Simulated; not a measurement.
# Hg8Na4, r2SCAN: a self-consistent calculation at fixed positions

Program: an electronic-structure code (development build), plane waves with its own PAW datasets. The cell is a slab in vacuum. It was generated, and needn't be a real material.

## Input

Lengths are in Å, energies in eV and positions fractional. Keys for the starting density, mixing and convergence are left out.

```yaml
crystal:
  lattice:
    - [5.139813, 0.0, 0.0]
    - [2.662396, 4.507272, 0.0]
    - [0.0, 0.0, 24.407448]
  atoms:
    - { symbol: Hg, position: [0.317984, 0.342431, 0.036457] }
    - { symbol: Hg, position: [0.261231, 0.402145, 0.163326] }
    - { symbol: Hg, position: [0.270984, 0.363972, 0.296915] }
    - { symbol: Hg, position: [0.261285, 0.410607, 0.426872] }
    - { symbol: Hg, position: [0.716144, 0.597824, 0.009447] }
    - { symbol: Hg, position: [0.666815, 0.678626, 0.156774] }
    - { symbol: Hg, position: [0.568779, 0.710472, 0.304278] }
    - { symbol: Hg, position: [0.649475, 0.701194, 0.434482] }
    - { symbol: Na, position: [0.963318, 0.987696, 0.103006] }
    - { symbol: Na, position: [0.968799, 0.028934, 0.224819] }
    - { symbol: Na, position: [0.011658, 0.971563, 0.389699] }
    - { symbol: Na, position: [0.959262, 0.064235, 0.510263] }
kpoints:
  mp_grid: { grid: [4, 4, 1], shift: [0.5, 0.5, 0.0] }
magnetization:
  spin_polarized: false
scf:
  occupations: { method: fermi_dirac }
  lower_state_search: "off"
hamiltonian:
  pseudopotentials: { kind: paw }
  xc: r2scan
basis:
  ecutwfc: 500
```

## Result

- Free energy: -116578.0834 eV per cell, -9714.8403 eV per atom (its zero depends on the PAW datasets)
- Energy extrapolated to zero smearing: -116578.0303 eV per cell
- Valence electrons: 196
- k-points at the start of the run: 8
- Spin: not polarised

Electrons near each atom are the smooth valence density's integral over a sphere (radii in Å: Hg 1.40, Na 1.40). The spheres may overlap, only waves up to 11 Å⁻¹ are summed, and the values aren't ionic charges.

| Atom | Electrons |
|---|---|
| Hg 1 | 18.57 |
| Hg 2 | 18.64 |
| Hg 3 | 18.55 |
| Hg 4 | 18.62 |
| Hg 5 | 18.54 |
| Hg 6 | 18.62 |
| Hg 7 | 18.56 |
| Hg 8 | 18.61 |
| Na 9 | 8.24 |
| Na 10 | 8.21 |
| Na 11 | 8.33 |
| Na 12 | 8.14 |

Long-wave Fourier components of the smooth valence density, as its integral over the cell times exp(-iG·r), in electrons:

| h k l | d, Å | Re | Im |
|---|---|---|---|
| 0 0 1 | 24.407 | 4.79 | -113 |
| 0 0 2 | 12.204 | 18.2 | 3.21 |
| 0 0 3 | 8.136 | 5.27 | -40.4 |
| 0 0 4 | 6.102 | 9.84 | 11.7 |
| 0 0 5 | 4.881 | 16.4 | -14.9 |
| 0 1 0 | 4.507 | -45.5 | 8.92 |
| 1 1 0 | 4.504 | -33.1 | -1.13 |
| 0 1 1 | 4.432 | -9.51 | 18.6 |
| 0 1 -1 | 4.432 | -23.6 | -31.6 |
| 1 1 1 | 4.429 | -7.82 | 22.2 |
| 1 1 -1 | 4.429 | -13.2 | -19.1 |
| 1 0 0 | 4.425 | -16.8 | -8.70 |
| 1 0 1 | 4.354 | -18.7 | 18.8 |
| 1 0 -1 | 4.354 | 7.46 | -7.24 |

This state isn't known to be the ground state.
